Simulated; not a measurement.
# Fe2AlB2, revPBE: a self-consistent calculation at fixed positions

Program: an electronic-structure code (development build), plane waves with its own PAW datasets. The cell matches entry 4343330 of the Crystallography Open Database, at 0.975 times its volume per atom.

## Input

Lengths are in Å, energies in eV and positions fractional. Keys for the starting density, mixing and convergence are left out.

```yaml
crystal:
  lattice:
    - [2.897266, 0.0, 0.0]
    - [1.448633, -5.453557, 0.0]
    - [0.0, 0.0, -2.832413]
  atoms:
    - { symbol: Fe, position: [0.14596, 0.70808, 0.0] }
    - { symbol: Fe, position: [0.85404, 0.29192, 0.0] }
    - { symbol: Al, position: [0.5, 0.0, 0.5] }
    - { symbol: B, position: [0.7068, 0.5864, 0.5] }
    - { symbol: B, position: [0.2932, 0.4136, 0.5] }
kpoints:
  mp_grid: { grid: [6, 4, 6], shift: [0.5, 0.0, 0.0] }
magnetization:
  spin_polarized: false
scf:
  occupations: { method: fermi_dirac }
  lower_state_search: "off"
hamiltonian:
  pseudopotentials: { kind: paw }
  xc: revpbe
basis:
  ecutwfc: 420
```

## Result

- Free energy: -9822.4764 eV per cell, -1964.4953 eV per atom (its zero depends on the PAW datasets)
- Energy extrapolated to zero smearing: -9822.3973 eV per cell
- Valence electrons: 41
- k-points at the start of the run: 48
- Spin: not polarised

Electrons near each atom are the smooth valence density's integral over a sphere (radii in Å: Fe 1.40, Al 1.40, B 1.15). The spheres may overlap, only waves up to 11 Å⁻¹ are summed, and the values aren't ionic charges.

| Atom | Electrons |
|---|---|
| Fe 1 | 16.56 |
| Fe 2 | 16.56 |
| Al 3 | 2.66 |
| B 4 | 3.53 |
| B 5 | 3.53 |

Long-wave Fourier components of the smooth valence density, as its integral over the cell times exp(-iG·r), in electrons:

| h k l | d, Å | Re | Im |
|---|---|---|---|
| 0 1 0 | 5.454 | -9.64 | 0.00 |
| 0 0 1 | 2.832 | 19.3 | 0.00 |
| 1 0 0 | 2.800 | 12.3 | 0.00 |
| 1 1 0 | 2.800 | 12.3 | 0.00 |
| 0 2 0 | 2.727 | -17.3 | 0.00 |
| 0 1 1 | 2.514 | -3.73 | 0.00 |
| 0 1 -1 | 2.514 | -3.73 | 0.00 |
| 1 2 0 | 2.266 | -16.2 | 0.00 |
| 1 -1 0 | 2.266 | -16.2 | 0.00 |
| 1 0 1 | 1.991 | 10.3 | 0.00 |
| 1 0 -1 | 1.991 | 10.3 | 0.00 |
| 1 1 1 | 1.991 | 10.3 | 0.00 |
| 1 1 -1 | 1.991 | 10.3 | 0.00 |
| 0 2 1 | 1.964 | -14.5 | 0.00 |

This state isn't known to be the ground state.
